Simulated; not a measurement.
# Dy2Au2, PBE: a self-consistent calculation at fixed positions

Program: an electronic-structure code (development build), plane waves with its own PAW datasets. The cell matches entry 1510119 of the Crystallography Open Database, at 0.979 times its volume per atom.

## Input

Lengths are in Å, energies in eV and positions fractional. Keys for the starting density, mixing and convergence are left out.

```yaml
crystal:
  lattice:
    - [3.52957408, 3.52957408, 0.0]
    - [3.52957408, -3.52957408, 0.0]
    - [0.0, 0.0, 3.52957408]
  atoms:
    - { symbol: Dy, position: [0.0, 0.5, 0.5], spin: 5.0 }
    - { symbol: Dy, position: [0.5, 0.0, 0.5], spin: -5.0 }
    - { symbol: Au, position: [0.0, 0.0, 0.0] }
    - { symbol: Au, position: [0.5, 0.5, 0.0] }
kpoints:
  mp_grid: { grid: [4, 4, 5], shift: [0.5, 0.5, 0.5] }
magnetization:
  spin_polarized: true
scf:
  occupations: { method: fermi_dirac }
hamiltonian:
  pseudopotentials: { kind: paw }
  xc: pbe
basis:
  ecutwfc: 420
```

## Result

- Free energy: -47512.7887 eV per cell, -11878.1972 eV per atom (its zero depends on the PAW datasets)
- Energy extrapolated to zero smearing: -47512.6175 eV per cell
- Valence electrons: 78
- k-points at the start of the run: 40 (the crystal's symmetry wasn't imposed)
- Spin: collinear
- Total spin moment of the cell: about 0.0 μB

Electrons near each atom are the smooth valence density's integral over a sphere (radii in Å: Dy 1.40, Au 1.40). The spheres may overlap, only waves up to 11 Å⁻¹ are summed, and the values aren't ionic charges. The spin moments are the program's own, from other spheres that don't overlap.

| Atom | Electrons | Spin moment, μB |
|---|---|---|
| Dy 1 | 17.88 | 4.64 |
| Dy 2 | 17.88 | -4.64 |
| Au 3 | 17.95 | 0.00 |
| Au 4 | 17.95 | 0.00 |

Long-wave Fourier components of the smooth valence density, as its integral over the cell times exp(-iG·r), in electrons:

| h k l | d, Å | Re | Im |
|---|---|---|---|
| 0 0 1 | 3.530 | -1.28 | 0.00 |
| 1 1 0 | 3.530 | -1.34 | 0.00 |
| 1 -1 0 | 3.530 | -1.34 | 0.00 |
| 2 0 0 | 2.496 | 41.0 | 0.00 |
| 0 2 0 | 2.496 | 41.0 | 0.00 |
| 1 1 1 | 2.496 | 41.0 | 0.00 |
| 1 1 -1 | 2.496 | 41.0 | 0.00 |
| 1 -1 1 | 2.496 | 41.0 | 0.00 |
| 1 -1 -1 | 2.496 | 41.0 | 0.00 |
| 0 2 1 | 2.038 | -3.43 | 0.00 |
| 0 2 -1 | 2.038 | -3.43 | 0.00 |
| 2 0 1 | 2.038 | -3.42 | 0.00 |
| 2 0 -1 | 2.038 | -3.42 | 0.00 |
| 0 0 2 | 1.765 | 25.5 | 0.00 |

This state isn't known to be the ground state. An open f shell has many self-consistent states, and a run often ends in a higher one.
